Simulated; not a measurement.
# TmCd2, PBE: a self-consistent calculation at fixed positions

Program: an electronic-structure code (development build), plane waves with its own PAW datasets. The cell matches entry 1524584 of the Crystallography Open Database, at 1.026 times its volume per atom.

## Input

Lengths are in Å, energies in eV and positions fractional. Keys for the starting density, mixing and convergence are left out.

```yaml
crystal:
  lattice:
    - [2.461015, 4.2626, 0.0]
    - [-2.461015, 4.2626, 0.0]
    - [0.0, 0.0, 3.442396]
  atoms:
    - { symbol: Tm, position: [0.0, 0.0, 0.0] }
    - { symbol: Cd, position: [0.3333, 0.3334, 0.42] }
    - { symbol: Cd, position: [0.6667, 0.6666, 0.58] }
kpoints:
  mp_grid: { grid: [4, 4, 5], shift: [0.0, 0.0, 0.0] }
magnetization:
  spin_polarized: false
scf:
  occupations: { method: fermi_dirac }
  lower_state_search: "off"
hamiltonian:
  pseudopotentials: { kind: paw }
  xc: pbe
basis:
  ecutwfc: 420
```

## Result

- Free energy: -29421.1427 eV per cell, -9807.0476 eV per atom (its zero depends on the PAW datasets)
- Energy extrapolated to zero smearing: -29420.9457 eV per cell
- Valence electrons: 63
- k-points at the start of the run: 27
- Spin: not polarised

Electrons near each atom are the smooth valence density's integral over a sphere (radii in Å: Tm 1.40, Cd 1.40). The spheres may overlap, only waves up to 11 Å⁻¹ are summed, and the values aren't ionic charges.

| Atom | Electrons |
|---|---|
| Tm 1 | 20.88 |
| Cd 2 | 18.83 |
| Cd 3 | 18.83 |

Long-wave Fourier components of the smooth valence density, as its integral over the cell times exp(-iG·r), in electrons:

| h k l | d, Å | Re | Im |
|---|---|---|---|
| 0 1 0 | 4.263 | 2.33 | 0.00 |
| 1 1 0 | 4.263 | 2.35 | 0.00 |
| 1 0 0 | 4.263 | 2.35 | 0.00 |
| 0 0 1 | 3.442 | -8.75 | 0.00 |
| 0 1 1 | 2.678 | 15.3 | 0.00 |
| 0 1 -1 | 2.678 | 35.9 | 0.00 |
| 1 0 1 | 2.678 | 15.2 | 0.00 |
| 1 0 -1 | 2.678 | 35.9 | 0.00 |
| 1 1 1 | 2.678 | 35.9 | 0.00 |
| 1 1 -1 | 2.678 | 15.2 | 0.00 |
| 1 2 0 | 2.461 | 36.8 | 0.00 |
| 1 -1 0 | 2.461 | 36.8 | 0.00 |
| 2 1 0 | 2.461 | 36.8 | 0.00 |
| 0 2 0 | 2.131 | 2.54 | 0.00 |

This state isn't known to be the ground state.
